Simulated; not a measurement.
# Au2EuSi2, PBE: a self-consistent calculation at fixed positions

Program: an electronic-structure code (development build), plane waves with its own PAW datasets. The cell is a known structure type with other elements put in, then strained and with its atoms displaced. It was generated, and needn't be a real material.

## Input

Lengths are in Å, energies in eV and positions fractional. Keys for the starting density, mixing and convergence are left out.

```yaml
crystal:
  lattice:
    - [0.017352, 4.130671, -0.012826]
    - [3.998185, 0.017352, 0.004669]
    - [2.001533, 2.091143, -5.497299]
  atoms:
    - { symbol: Au, position: [0.774882, 0.280864, 0.477543] }
    - { symbol: Au, position: [0.24484, 0.757964, 0.491754] }
    - { symbol: Eu, position: [0.051405, 0.012908, 0.961749] }
    - { symbol: Si, position: [0.358104, 0.295585, 0.266332] }
    - { symbol: Si, position: [0.673246, 0.572415, 0.763403] }
kpoints:
  mp_grid: { grid: [5, 5, 4], shift: [0.5, 0.0, 0.5] }
magnetization:
  spin_polarized: false
scf:
  occupations: { method: fermi_dirac }
  lower_state_search: "off"
hamiltonian:
  pseudopotentials: { kind: paw }
  xc: pbe
basis:
  ecutwfc: 420
```

## Result

- Free energy: -36330.9159 eV per cell, -7266.1832 eV per atom (its zero depends on the PAW datasets)
- Energy extrapolated to zero smearing: -36330.4990 eV per cell
- Valence electrons: 63
- k-points at the start of the run: 50
- Spin: not polarised

Electrons near each atom are the smooth valence density's integral over a sphere (radii in Å: Au 1.40, Eu 1.40, Si 1.40). The spheres may overlap, only waves up to 11 Å⁻¹ are summed, and the values aren't ionic charges.

| Atom | Electrons |
|---|---|
| Au 1 | 18.25 |
| Au 2 | 18.35 |
| Eu 3 | 14.78 |
| Si 4 | 4.17 |
| Si 5 | 3.67 |

Long-wave Fourier components of the smooth valence density, as its integral over the cell times exp(-iG·r), in electrons:

| h k l | d, Å | Re | Im |
|---|---|---|---|
| 0 0 1 | 5.493 | -18.8 | 0.21 |
| 1 0 1 | 3.874 | 7.18 | -0.43 |
| 1 0 0 | 3.858 | 11.7 | -3.66 |
| 0 1 0 | 3.760 | 7.36 | -1.64 |
| 0 1 1 | 3.754 | 9.48 | 0.93 |
| 1 1 1 | 2.885 | -11.5 | 0.93 |
| 1 -1 0 | 2.861 | -11.9 | -4.52 |
| 1 0 2 | 2.749 | 9.69 | 1.17 |
| 0 0 2 | 2.747 | 27.1 | 8.60 |
| 1 0 -1 | 2.732 | 5.82 | -4.22 |
| 0 1 -1 | 2.704 | 11.6 | -2.72 |
| 0 1 2 | 2.697 | 9.30 | 3.61 |
| 1 1 2 | 2.557 | 28.3 | 0.82 |
| 1 1 0 | 2.551 | 26.4 | -6.96 |

This state isn't known to be the ground state.
